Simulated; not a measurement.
# Ir2Ba4, a composed functional: a self-consistent calculation at fixed positions

Program: an electronic-structure code (development build), plane waves with its own PAW datasets. The cell is a known structure type with other elements put in, then strained and with its atoms displaced. It was generated, and needn't be a real material.

## Input

Lengths are in Å, energies in eV and positions fractional. Keys for the starting density, mixing and convergence are left out.

```yaml
crystal:
  lattice:
    - [6.567749, 0.039128, 0.106965]
    - [0.039128, 6.708409, -0.064139]
    - [0.074995, -0.044969, 4.523276]
  atoms:
    - { symbol: Ir, position: [0.981745, 0.004978, 0.989149] }
    - { symbol: Ir, position: [0.494729, 0.50383, 0.480587] }
    - { symbol: Ba, position: [0.282335, 0.295067, 0.019466] }
    - { symbol: Ba, position: [0.174068, 0.803652, 0.506718] }
    - { symbol: Ba, position: [0.705803, 0.666114, 0.990476] }
    - { symbol: Ba, position: [0.792599, 0.16025, 0.498628] }
kpoints:
  mp_grid: { grid: [3, 3, 4], shift: [0.5, 0.0, 0.0] }
magnetization:
  spin_polarized: false
scf:
  occupations: { method: methfessel_paxton, width: 0.2348 }
  lower_state_search: "off"
hamiltonian:
  pseudopotentials: { kind: paw }
  xc: { exchange: { rpbe: 0.25, slater: 0.75 }, correlation: lda }
basis:
  ecutwfc: 420
```

## Result

- Free energy: -46876.1476 eV per cell, -7812.6913 eV per atom (its zero depends on the PAW datasets)
- Energy extrapolated to zero smearing: -46876.1429 eV per cell
- Valence electrons: 74
- k-points at the start of the run: 19
- Spin: not polarised

Electrons near each atom are the smooth valence density's integral over a sphere (radii in Å: Ir 1.40, Ba 1.40). The spheres may overlap, only waves up to 11 Å⁻¹ are summed, and the values aren't ionic charges.

| Atom | Electrons |
|---|---|
| Ir 1 | 16.26 |
| Ir 2 | 16.11 |
| Ba 3 | 7.54 |
| Ba 4 | 7.56 |
| Ba 5 | 7.56 |
| Ba 6 | 7.60 |

Long-wave Fourier components of the smooth valence density, as its integral over the cell times exp(-iG·r), in electrons:

| h k l | d, Å | Re | Im |
|---|---|---|---|
| 0 1 0 | 6.707 | 0.64 | -0.09 |
| 1 0 0 | 6.565 | 1.80 | 1.71 |
| 1 1 0 | 4.721 | 30.1 | 2.40 |
| 1 -1 0 | 4.663 | 31.2 | 1.84 |
| 0 0 1 | 4.521 | 0.03 | -0.89 |
| 0 1 -1 | 3.784 | 17.3 | -3.97 |
| 1 0 1 | 3.782 | 17.6 | 3.81 |
| 0 1 1 | 3.715 | 15.2 | 0.81 |
| 1 0 -1 | 3.667 | 18.9 | -1.05 |
| 0 2 0 | 3.353 | 11.6 | -3.76 |
| 1 -1 1 | 3.308 | 13.7 | -0.69 |
| 2 0 0 | 3.282 | 8.55 | 1.43 |
| 1 1 1 | 3.281 | -13.7 | -2.18 |
| 1 1 -1 | 3.249 | -14.2 | -1.69 |

This state isn't known to be the ground state.
